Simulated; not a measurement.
# Ni4Cl2, a composed functional: a self-consistent calculation at fixed positions

Program: an electronic-structure code (development build), plane waves with its own PAW datasets. The cell is a known structure type with other elements put in, at an estimated volume. It was generated, and needn't be a real material.

## Input

Lengths are in Å, energies in eV and positions fractional. Keys for the starting density, mixing and convergence are left out.

```yaml
crystal:
  lattice:
    - [0.0, 3.595434, 3.595434]
    - [3.595434, 0.0, 3.595434]
    - [3.595434, 3.595434, 0.0]
  atoms:
    - { symbol: Ni, position: [0.625, 0.625, 0.625] }
    - { symbol: Ni, position: [0.125, 0.625, 0.625] }
    - { symbol: Ni, position: [0.625, 0.625, 0.125] }
    - { symbol: Ni, position: [0.625, 0.125, 0.625] }
    - { symbol: Cl, position: [0.0, 0.0, 0.0] }
    - { symbol: Cl, position: [0.25, 0.25, 0.25] }
kpoints:
  mp_grid: { grid: [3, 3, 3], shift: [0, 0, 0] }
magnetization:
  spin_polarized: false
scf:
  occupations: { method: fermi_dirac }
hamiltonian:
  pseudopotentials: { kind: paw }
  xc:
    exchange: pbe
    correlation: pbe
    exx: { coeff: 0.486, omega: 0.101 }
basis:
  ecutwfc: 420
```

## Result

The hybrid ran on the mesh above. Its free energy and density were then corrected to a 4×4×4 mesh, by adding the change that a PBE run showed between the two meshes.

- Free energy: -25499.5057 eV per cell, -4249.9176 eV per atom (its zero depends on the PAW datasets)
- Valence electrons: 86
- k-points at the start of the run: 4
- Spin: not polarised

Electrons near each atom are the smooth valence density's integral over a sphere (radii in Å: Ni 1.38, Cl 1.28). The spheres may overlap, only waves up to 11 Å⁻¹ are summed, and the values aren't ionic charges.

| Atom | Electrons |
|---|---|
| Ni 1 | 17.34 |
| Ni 2 | 17.34 |
| Ni 3 | 17.34 |
| Ni 4 | 17.34 |
| Cl 5 | 6.18 |
| Cl 6 | 6.18 |

Long-wave Fourier components of the smooth valence density, as its integral over the cell times exp(-iG·r), in electrons:

| h k l | d, Å | Re | Im |
|---|---|---|---|
| 0 0 1 | 4.152 | -16.9 | 16.9 |
| 0 1 0 | 4.152 | -16.9 | 16.9 |
| 1 0 0 | 4.152 | -16.9 | 16.9 |
| 1 1 1 | 4.152 | -16.9 | -16.9 |
| 0 1 -1 | 2.542 | 5.37 | 0.00 |
| 1 0 -1 | 2.542 | 5.37 | 0.00 |
| 1 1 2 | 2.542 | 5.37 | 0.00 |
| 1 2 1 | 2.542 | 5.37 | 0.00 |
| 1 -1 0 | 2.542 | 5.37 | 0.00 |
| 2 1 1 | 2.542 | 5.37 | 0.00 |
| 0 1 2 | 2.168 | 17.8 | 17.8 |
| 0 2 1 | 2.168 | 17.8 | 17.8 |
| 1 0 2 | 2.168 | 17.8 | 17.8 |
| 1 1 -1 | 2.168 | 17.8 | -17.8 |

This state isn't known to be the ground state.
